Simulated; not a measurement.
# Te6Ho2, r2SCAN: a self-consistent calculation at fixed positions

Program: an electronic-structure code (development build), plane waves with its own PAW datasets. The cell is a known structure type with other elements put in, at an estimated volume. It was generated, and needn't be a real material.

## Input

Lengths are in Å, energies in eV and positions fractional. Keys for the starting density, mixing and convergence are left out.

```yaml
crystal:
  lattice:
    - [4.27266152, 0.0, 0.0]
    - [2.13633126, -12.70475249, 0.0]
    - [0.0, 0.0, -4.28838792]
  atoms:
    - { symbol: Te, position: [0.99632, 0.85936, 0.25] }
    - { symbol: Te, position: [0.85568, 0.14064, 0.75] }
    - { symbol: Te, position: [0.21561, 0.40898, 0.75] }
    - { symbol: Te, position: [0.62459, 0.59102, 0.25] }
    - { symbol: Ho, position: [0.08919, 0.66162, 0.75] }
    - { symbol: Ho, position: [0.75081, 0.33838, 0.25] }
    - { symbol: Te, position: [0.35028, 0.14104, 0.25] }
    - { symbol: Te, position: [0.49132, 0.85896, 0.75] }
kpoints:
  mp_grid: { grid: [4, 2, 4], shift: [0.5, 0.5, 0.0] }
magnetization:
  spin_polarized: false
scf:
  occupations: { method: fermi_dirac }
  lower_state_search: standard
hamiltonian:
  pseudopotentials: { kind: paw }
  xc: r2scan
basis:
  ecutwfc: 500
```

## Result

- Free energy: -64632.6385 eV per cell, -8079.0798 eV per atom (its zero depends on the PAW datasets)
- Energy extrapolated to zero smearing: -64632.2591 eV per cell
- Valence electrons: 138
- k-points at the start of the run: 12
- Spin: not polarised

Electrons near each atom are the smooth valence density's integral over a sphere (radii in Å: Te 1.40, Ho 1.40). The spheres may overlap, only waves up to 11 Å⁻¹ are summed, and the values aren't ionic charges.

| Atom | Electrons |
|---|---|
| Te 1 | 14.07 |
| Te 2 | 14.07 |
| Te 3 | 14.22 |
| Te 4 | 14.22 |
| Ho 5 | 18.83 |
| Ho 6 | 18.83 |
| Te 7 | 14.07 |
| Te 8 | 14.07 |

Long-wave Fourier components of the smooth valence density, as its integral over the cell times exp(-iG·r), in electrons:

| h k l | d, Å | Re | Im |
|---|---|---|---|
| 0 1 0 | 12.705 | -8.35 | 0.00 |
| 0 2 0 | 6.352 | -15.8 | 0.00 |
| 0 3 0 | 4.235 | -5.87 | 0.00 |
| 1 1 0 | 4.213 | 8.22 | 3.73 |
| 1 0 0 | 4.213 | 8.22 | 3.73 |
| 0 1 1 | 4.063 | -14.5 | 0.00 |
| 0 1 -1 | 4.063 | 14.5 | 0.00 |
| 1 2 0 | 3.815 | -12.0 | -6.80 |
| 1 -1 0 | 3.815 | -12.0 | -6.80 |
| 0 2 1 | 3.554 | 7.17 | 0.00 |
| 0 2 -1 | 3.554 | -7.17 | 0.00 |
| 1 3 0 | 3.270 | -3.53 | -1.50 |
| 1 -2 0 | 3.270 | -3.53 | -1.50 |
| 0 4 0 | 3.176 | -65.7 | 0.00 |

This state isn't known to be the ground state.
